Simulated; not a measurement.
# Be15O16, PBE +U: a self-consistent calculation at fixed positions

Program: an electronic-structure code (development build), plane waves with its own PAW datasets. The cell is a crystal's, with a point defect. It was generated, and needn't be a real material.

## Input

Lengths are in Å, energies in eV and positions fractional. Keys for the starting density, mixing and convergence are left out.

```yaml
crystal:
  lattice:
    - [5.34602325, 0.0, 0.0]
    - [-2.67301162, 4.62979194, 0.0]
    - [0.0, 0.0, 8.63382755]
  atoms:
    - { symbol: Be, position: [0.166666667, 0.833333333, 0.5] }
    - { symbol: Be, position: [0.15605602, 0.342226439, 0.003851665] }
    - { symbol: Be, position: [0.166666667, 0.333333333, 0.5] }
    - { symbol: Be, position: [0.657773561, 0.84394398, 0.003851665] }
    - { symbol: Be, position: [0.666666667, 0.833333333, 0.5] }
    - { symbol: Be, position: [0.678351756, 0.323011956, 0.007988347] }
    - { symbol: Be, position: [0.666666667, 0.333333333, 0.5] }
    - { symbol: Be, position: [0.333333333, 0.666666667, 0.25] }
    - { symbol: Be, position: [0.333333333, 0.666666667, 0.75] }
    - { symbol: Be, position: [0.333333333, 0.166666667, 0.25] }
    - { symbol: Be, position: [0.332764101, 0.165528201, 0.738858678] }
    - { symbol: Be, position: [0.833333333, 0.666666667, 0.25] }
    - { symbol: Be, position: [0.834471799, 0.667235899, 0.738858678] }
    - { symbol: Be, position: [0.833333333, 0.166666667, 0.25] }
    - { symbol: Be, position: [0.833333333, 0.166666667, 0.75] }
    - { symbol: O, position: [0.166666667, 0.833333333, 0.200262708] }
    - { symbol: O, position: [0.166666667, 0.833333333, 0.6895] }
    - { symbol: O, position: [0.166666667, 0.333333333, 0.1895] }
    - { symbol: O, position: [0.166666667, 0.333333333, 0.6895] }
    - { symbol: O, position: [0.666666667, 0.833333333, 0.1895] }
    - { symbol: O, position: [0.666666667, 0.833333333, 0.6895] }
    - { symbol: O, position: [0.666666667, 0.333333333, 0.1895] }
    - { symbol: O, position: [0.666666667, 0.333333333, 0.6895] }
    - { symbol: O, position: [0.333333333, 0.666666667, 0.4395] }
    - { symbol: O, position: [0.342838977, 0.657161023, 0.936049451] }
    - { symbol: O, position: [0.333333333, 0.166666667, 0.4395] }
    - { symbol: O, position: [0.342838977, 0.185677955, 0.936049451], spin: -0.06 }
    - { symbol: O, position: [0.833333333, 0.666666667, 0.4395] }
    - { symbol: O, position: [0.814322045, 0.657161023, 0.936049451], spin: -0.06 }
    - { symbol: O, position: [0.833333333, 0.166666667, 0.4395] }
    - { symbol: O, position: [0.833333333, 0.166666667, 0.9395] }
kpoints:
  mp_grid: { grid: [4, 4, 2], shift: [0.0, 0.0, 0.5] }
magnetization:
  spin_polarized: true
scf:
  occupations: { method: fermi_dirac }
  lower_state_search: "off"
hamiltonian:
  pseudopotentials: { kind: paw }
  xc: pbe
  hubbard:
    projectors: all-electron-ortho-atomic
    sites: [{ species: O, l: p, u_eff: 6.15 }]
basis:
  ecutwfc: 420
```

## Result

- Free energy: -10489.0695 eV per cell, -338.3571 eV per atom (its zero depends on the PAW datasets)
- Valence electrons: 126
- Spin: collinear
- Total spin moment of the cell: about -2.0 μB

Electrons near each atom are the smooth valence density's integral over a sphere (radii in Å: Be 1.31, O 0.95). The spheres may overlap, only waves up to 11 Å⁻¹ are summed, and the values aren't ionic charges. The spin moments are the program's own, from other spheres that don't overlap.

| Atom | Electrons | Spin moment, μB |
|---|---|---|
| Be 1 | 4.66 | 0.00 |
| Be 2 | 4.82 | 0.00 |
| Be 3 | 4.66 | 0.00 |
| Be 4 | 4.82 | 0.00 |
| Be 5 | 4.66 | 0.00 |
| Be 6 | 4.80 | 0.00 |
| Be 7 | 4.66 | 0.00 |
| Be 8 | 4.75 | 0.00 |
| Be 9 | 4.74 | 0.00 |
| Be 10 | 4.74 | 0.00 |
| Be 11 | 4.72 | 0.00 |
| Be 12 | 4.74 | 0.00 |
| Be 13 | 4.72 | 0.00 |
| Be 14 | 4.65 | 0.00 |
| Be 15 | 4.64 | 0.00 |
| O 16 | 5.96 | -0.04 |
| O 17 | 6.04 | -0.01 |
| O 18 | 6.03 | 0.00 |
| O 19 | 6.04 | 0.00 |
| O 20 | 6.03 | 0.00 |
| O 21 | 6.04 | 0.00 |
| O 22 | 6.05 | 0.00 |
| O 23 | 6.04 | -0.01 |
| O 24 | 6.03 | 0.00 |
| O 25 | 5.95 | -0.12 |
| O 26 | 6.03 | 0.00 |
| O 27 | 5.60 | -0.68 |
| O 28 | 6.03 | 0.00 |
| O 29 | 5.60 | -0.68 |
| O 30 | 6.03 | 0.00 |
| O 31 | 6.07 | 0.00 |

Long-wave Fourier components of the smooth valence density, as its integral over the cell times exp(-iG·r), in electrons:

| h k l | d, Å | Re | Im |
|---|---|---|---|
| 0 0 1 | 8.634 | -2.53 | -0.17 |
| 1 0 0 | 4.630 | -1.51 | 1.40 |
| 1 -1 0 | 4.630 | 1.04 | 2.06 |
| 0 1 0 | 4.630 | -1.52 | -1.40 |
| 0 0 2 | 4.317 | -2.24 | 0.23 |
| 1 0 1 | 4.080 | -1.79 | 1.08 |
| 1 0 -1 | 4.080 | -1.24 | 2.18 |
| 1 -1 1 | 4.080 | 0.50 | 2.78 |
| 1 -1 -1 | 4.080 | 1.49 | 1.80 |
| 0 1 1 | 4.080 | -1.25 | -2.18 |
| 0 1 -1 | 4.080 | -1.79 | -1.07 |
| 1 0 2 | 3.157 | -0.92 | 0.92 |
| 1 0 -2 | 3.157 | -1.31 | 1.92 |
| 1 -1 2 | 3.157 | 0.47 | 2.06 |

This state isn't known to be the ground state.
